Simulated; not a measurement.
# B2Ru3Sm, revPBE: a self-consistent calculation at fixed positions

Program: an electronic-structure code (development build), plane waves with its own PAW datasets. The cell is strained, with displaced atoms. It was generated, and needn't be a real material.

## Input

Lengths are in Å, energies in eV and positions fractional. Keys for the starting density, mixing and convergence are left out.

```yaml
crystal:
  lattice:
    - [5.609563, -0.043604, 0.058304]
    - [-2.842544, 4.876609, -0.056549]
    - [0.031564, -0.017127, 3.023683]
  atoms:
    - { symbol: B, position: [0.337155, 0.657125, 0.944404] }
    - { symbol: B, position: [0.629539, 0.31048, 0.973384] }
    - { symbol: Ru, position: [0.511397, 0.999966, 0.418672] }
    - { symbol: Ru, position: [0.520124, 0.531998, 0.574651] }
    - { symbol: Ru, position: [0.985247, 0.520944, 0.642071] }
    - { symbol: Sm, position: [0.015476, 0.997508, 0.943493] }
kpoints:
  mp_grid: { grid: [4, 4, 6], shift: [0.0, 0.0, 0.0] }
magnetization:
  spin_polarized: false
scf:
  occupations: { method: gaussian, width: 0.1182 }
  lower_state_search: "off"
hamiltonian:
  pseudopotentials: { kind: paw }
  xc: revpbe
basis:
  ecutwfc: 420
```

## Result

- Free energy: -26213.3034 eV per cell, -4368.8839 eV per atom (its zero depends on the PAW datasets)
- Energy extrapolated to zero smearing: -26213.2234 eV per cell
- Valence electrons: 70
- k-points at the start of the run: 52
- Spin: not polarised

Electrons near each atom are the smooth valence density's integral over a sphere (radii in Å: B 1.15, Ru 1.40, Sm 1.40). The spheres may overlap, only waves up to 11 Å⁻¹ are summed, and the values aren't ionic charges.

| Atom | Electrons |
|---|---|
| B 1 | 3.47 |
| B 2 | 3.29 |
| Ru 3 | 15.43 |
| Ru 4 | 15.63 |
| Ru 5 | 15.53 |
| Sm 6 | 13.87 |

Long-wave Fourier components of the smooth valence density, as its integral over the cell times exp(-iG·r), in electrons:

| h k l | d, Å | Re | Im |
|---|---|---|---|
| 1 -1 0 | 4.889 | -2.46 | -2.40 |
| 0 1 0 | 4.854 | -2.49 | 4.32 |
| 1 0 0 | 4.824 | -3.46 | 2.31 |
| 0 0 1 | 3.023 | -12.3 | 11.1 |
| 1 -2 0 | 2.822 | 1.14 | -0.03 |
| 2 -1 0 | 2.804 | 1.47 | -5.10 |
| 1 1 0 | 2.784 | 0.78 | -1.99 |
| 1 -1 1 | 2.599 | 12.5 | 3.12 |
| 0 1 -1 | 2.579 | 12.9 | 9.73 |
| 1 0 1 | 2.576 | 14.6 | 6.26 |
| 0 1 1 | 2.554 | 9.11 | -13.9 |
| 1 0 -1 | 2.548 | 15.1 | -11.5 |
| 1 -1 -1 | 2.544 | 9.14 | -4.48 |
| 2 -2 0 | 2.444 | 27.7 | 1.92 |

This state isn't known to be the ground state.
